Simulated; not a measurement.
# Sc2Si2O7, PBE: a self-consistent calculation at fixed positions

Program: an electronic-structure code (development build), plane waves with its own PAW datasets. The cell is a slab in vacuum. It was generated, and needn't be a real material.

## Input

Lengths are in Å, energies in eV and positions fractional. Keys for the starting density, mixing and convergence are left out.

```yaml
crystal:
  lattice:
    - [4.765847, 0.0, 0.0]
    - [0.039574, -8.747283, 0.0]
    - [0.0, 0.0, 19.66353645]
  atoms:
    - { symbol: Sc, position: [0.635166, 0.250244, 0.56772781] }
    - { symbol: Sc, position: [0.63784, 0.850938, 0.5651978] }
    - { symbol: Si, position: [0.114694, 0.04859, 0.47389117] }
    - { symbol: Si, position: [0.011182, 0.551291, 0.49614224] }
    - { symbol: O, position: [0.135553, 0.549204, 0.5652626] }
    - { symbol: O, position: [0.872938, 0.051194, 0.53410573] }
    - { symbol: O, position: [0.239438, 0.550403, 0.43227219] }
    - { symbol: O, position: [0.336035, 0.902791, 0.48256988] }
    - { symbol: O, position: [0.791546, 0.405854, 0.48469476] }
    - { symbol: O, position: [0.785744, 0.699846, 0.48381037] }
    - { symbol: O, position: [0.33581, 0.206382, 0.48438595] }
kpoints:
  mp_grid: { grid: [4, 2, 1], shift: [0.0, 0.0, 0.0] }
magnetization:
  spin_polarized: false
scf:
  occupations: { method: fermi_dirac }
  lower_state_search: "off"
hamiltonian:
  pseudopotentials: { kind: paw }
  xc: pbe
efield:
  axis: 3
  dipole_correction: true
basis:
  ecutwfc: 420
```

## Result

- Free energy: -9514.0888 eV per cell, -864.9172 eV per atom (its zero depends on the PAW datasets)
- Energy extrapolated to zero smearing: -9513.9337 eV per cell
- Valence electrons: 72
- k-points at the start of the run: 6
- Spin: not polarised

Electrons near each atom are the smooth valence density's integral over a sphere (radii in Å: Sc 1.40, Si 1.40, O 0.95). The spheres may overlap, only waves up to 11 Å⁻¹ are summed, and the values aren't ionic charges.

| Atom | Electrons |
|---|---|
| Sc 1 | 9.32 |
| Sc 2 | 9.36 |
| Si 3 | 5.23 |
| Si 4 | 7.41 |
| O 5 | 5.80 |
| O 6 | 5.78 |
| O 7 | 5.49 |
| O 8 | 5.67 |
| O 9 | 5.63 |
| O 10 | 5.62 |
| O 11 | 5.59 |

Long-wave Fourier components of the smooth valence density, as the integral over the cell of the density times exp(-iG·r), in electrons:

| h k l | d, Å | Re | Im |
|---|---|---|---|
| 0 0 1 | 19.663 | -67.9 | 6.52 |
| 0 0 2 | 9.832 | 56.8 | -11.0 |
| 0 1 0 | 8.747 | -0.37 | 0.01 |
| 0 1 1 | 7.992 | 1.36 | 3.21 |
| 0 1 -1 | 7.992 | -1.22 | -3.15 |
| 0 0 3 | 6.554 | -41.5 | 12.5 |
| 0 1 2 | 6.535 | -1.44 | -5.82 |
| 0 1 -2 | 6.535 | 3.06 | 5.46 |
| 0 1 3 | 5.245 | 0.61 | 7.46 |
| 0 1 -3 | 5.245 | -4.84 | -6.55 |
| 0 0 4 | 4.916 | 25.3 | -10.9 |
| 1 0 0 | 4.766 | -2.31 | 6.30 |
| 1 0 1 | 4.632 | -4.52 | -7.91 |
| 1 0 -1 | 4.632 | 8.26 | -4.06 |

This state isn't known to be the ground state.
